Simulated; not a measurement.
# Bi2Cr2Ba, a composed functional: a self-consistent calculation at fixed positions

Program: an electronic-structure code (development build), plane waves with its own PAW datasets. The cell is a known structure type with other elements put in, at an estimated volume. It was generated, and needn't be a real material.

## Input

Lengths are in Å, energies in eV and positions fractional. Keys for the starting density, mixing and convergence are left out.

```yaml
crystal:
  lattice:
    - [2.370461, 4.105755, 0.0]
    - [-2.370461, 4.105755, 0.0]
    - [0.0, 0.0, 8.018596]
  atoms:
    - { symbol: Bi, position: [0.3333, 0.3334, 0.2641] }
    - { symbol: Bi, position: [0.6667, 0.6666, 0.7359] }
    - { symbol: Cr, position: [0.3333, 0.3334, 0.6274], spin: 3.0 }
    - { symbol: Cr, position: [0.6667, 0.6666, 0.3726], spin: 3.0 }
    - { symbol: Ba, position: [0.0, 0.0, 0.0] }
kpoints:
  mp_grid: { grid: [5, 5, 3], shift: [0, 0, 0] }
magnetization:
  spin_polarized: true
scf:
  occupations: { method: cold, width: 0.0374 }
hamiltonian:
  pseudopotentials: { kind: paw }
  xc: { preset: r2scan0, exx: 0.297 }
basis:
  ecutwfc: 500
```

## Result

- Free energy: -37544.8893 eV per cell, -7508.9779 eV per atom (its zero depends on the PAW datasets)
- Energy extrapolated to zero smearing: -37544.8892 eV per cell
- Valence electrons: 68
- k-points at the start of the run: 24
- Spin: collinear
- Total spin moment of the cell: about 8.0 μB

Electrons near each atom are the smooth valence density's integral over a sphere (radii in Å: Bi 1.40, Cr 1.40, Ba 1.40). The spheres may overlap, only waves up to 11 Å⁻¹ are summed, and the values aren't ionic charges. The spin moments are the program's own, from other spheres that don't overlap.

| Atom | Electrons | Spin moment, μB |
|---|---|---|
| Bi 1 | 13.04 | -0.28 |
| Bi 2 | 13.04 | -0.28 |
| Cr 3 | 12.94 | 4.10 |
| Cr 4 | 12.94 | 4.10 |
| Ba 5 | 7.36 | -0.04 |

Long-wave Fourier components of the smooth valence density, as its integral over the cell times exp(-iG·r), in electrons:

| h k l | d, Å | Re | Im |
|---|---|---|---|
| 0 0 1 | 8.019 | -12.4 | 0.00 |
| 0 1 0 | 4.106 | -16.3 | 0.00 |
| 1 0 0 | 4.106 | -16.2 | 0.00 |
| 1 1 0 | 4.106 | -16.2 | 0.00 |
| 0 0 2 | 4.009 | -15.8 | 0.00 |
| 0 1 1 | 3.655 | 9.29 | 0.00 |
| 0 1 -1 | 3.655 | 16.2 | 0.00 |
| 1 0 1 | 3.655 | 9.28 | 0.00 |
| 1 0 -1 | 3.655 | 16.2 | 0.00 |
| 1 1 1 | 3.655 | 16.2 | 0.00 |
| 1 1 -1 | 3.655 | 9.28 | 0.00 |
| 0 1 2 | 2.869 | -2.73 | 0.00 |
| 0 1 -2 | 2.869 | 24.4 | 0.00 |
| 1 0 2 | 2.869 | -2.74 | 0.00 |

This state isn't known to be the ground state.
